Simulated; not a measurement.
# Hg4Cu2Hf2, a composed functional: a self-consistent calculation at fixed positions

Program: an electronic-structure code (development build), plane waves with its own PAW datasets. The cell is strained, with displaced atoms. It was generated, and needn't be a real material.

## Input

Lengths are in Å, energies in eV and positions fractional. Keys for the starting density, mixing and convergence are left out.

```yaml
crystal:
  lattice:
    - [-3.50479, 0.045066, 3.441975]
    - [3.597028, -0.035495, 3.534212]
    - [-0.080561, 7.179259, 0.009572]
  atoms:
    - { symbol: Hg, position: [0.015078, 0.950271, 0.004802] }
    - { symbol: Hg, position: [0.486605, 0.522938, 0.496021] }
    - { symbol: Hg, position: [0.982855, 0.544954, 0.743239] }
    - { symbol: Hg, position: [0.457355, 0.961265, 0.235235] }
    - { symbol: Cu, position: [0.093597, 0.993151, 0.497725] }
    - { symbol: Cu, position: [0.495325, 0.500817, 0.997678] }
    - { symbol: Hf, position: [0.03074, 0.500944, 0.246385] }
    - { symbol: Hf, position: [0.500667, 0.004369, 0.759336] }
kpoints:
  mp_grid: { grid: [4, 4, 3], shift: [0.0, 0.0, 0.5] }
magnetization:
  spin_polarized: false
scf:
  occupations: { method: fermi_dirac }
  lower_state_search: "off"
hamiltonian:
  pseudopotentials: { kind: paw }
  xc: { exchange: r2scan, correlation: pbesol }
basis:
  ecutwfc: 500
```

## Result

- Free energy: -100126.6778 eV per cell, -12515.8347 eV per atom (its zero depends on the PAW datasets)
- Energy extrapolated to zero smearing: -100126.6375 eV per cell
- Valence electrons: 170
- k-points at the start of the run: 26
- Spin: not polarised

Electrons near each atom are the smooth valence density's integral over a sphere (radii in Å: Hg 1.40, Cu 1.40, Hf 1.40). The spheres may overlap, only waves up to 11 Å⁻¹ are summed, and the values aren't ionic charges.

| Atom | Electrons |
|---|---|
| Hg 1 | 18.73 |
| Hg 2 | 18.68 |
| Hg 3 | 18.57 |
| Hg 4 | 18.63 |
| Cu 5 | 18.37 |
| Cu 6 | 18.31 |
| Hf 7 | 23.67 |
| Hf 8 | 23.63 |

Long-wave Fourier components of the smooth valence density, as its integral over the cell times exp(-iG·r), in electrons:

| h k l | d, Å | Re | Im |
|---|---|---|---|
| 0 0 1 | 7.178 | 2.85 | -0.97 |
| 0 1 0 | 5.042 | -0.51 | 16.5 |
| 1 0 0 | 4.911 | -2.79 | -19.6 |
| 0 1 -1 | 4.153 | -0.38 | -8.63 |
| 0 1 1 | 4.099 | 0.17 | 12.6 |
| 1 0 1 | 4.087 | -12.0 | -2.94 |
| 1 0 -1 | 4.020 | 7.56 | 18.6 |
| 0 0 2 | 3.589 | -6.52 | -1.68 |
| 1 -1 0 | 3.549 | -9.97 | -13.7 |
| 1 1 0 | 3.487 | -6.88 | -5.54 |
| 1 -1 1 | 3.211 | 8.26 | 1.45 |
| 1 -1 -1 | 3.153 | -8.17 | 1.46 |
| 1 1 1 | 3.140 | -5.63 | 8.64 |
| 1 1 -1 | 3.133 | 5.47 | 13.6 |

This state isn't known to be the ground state.
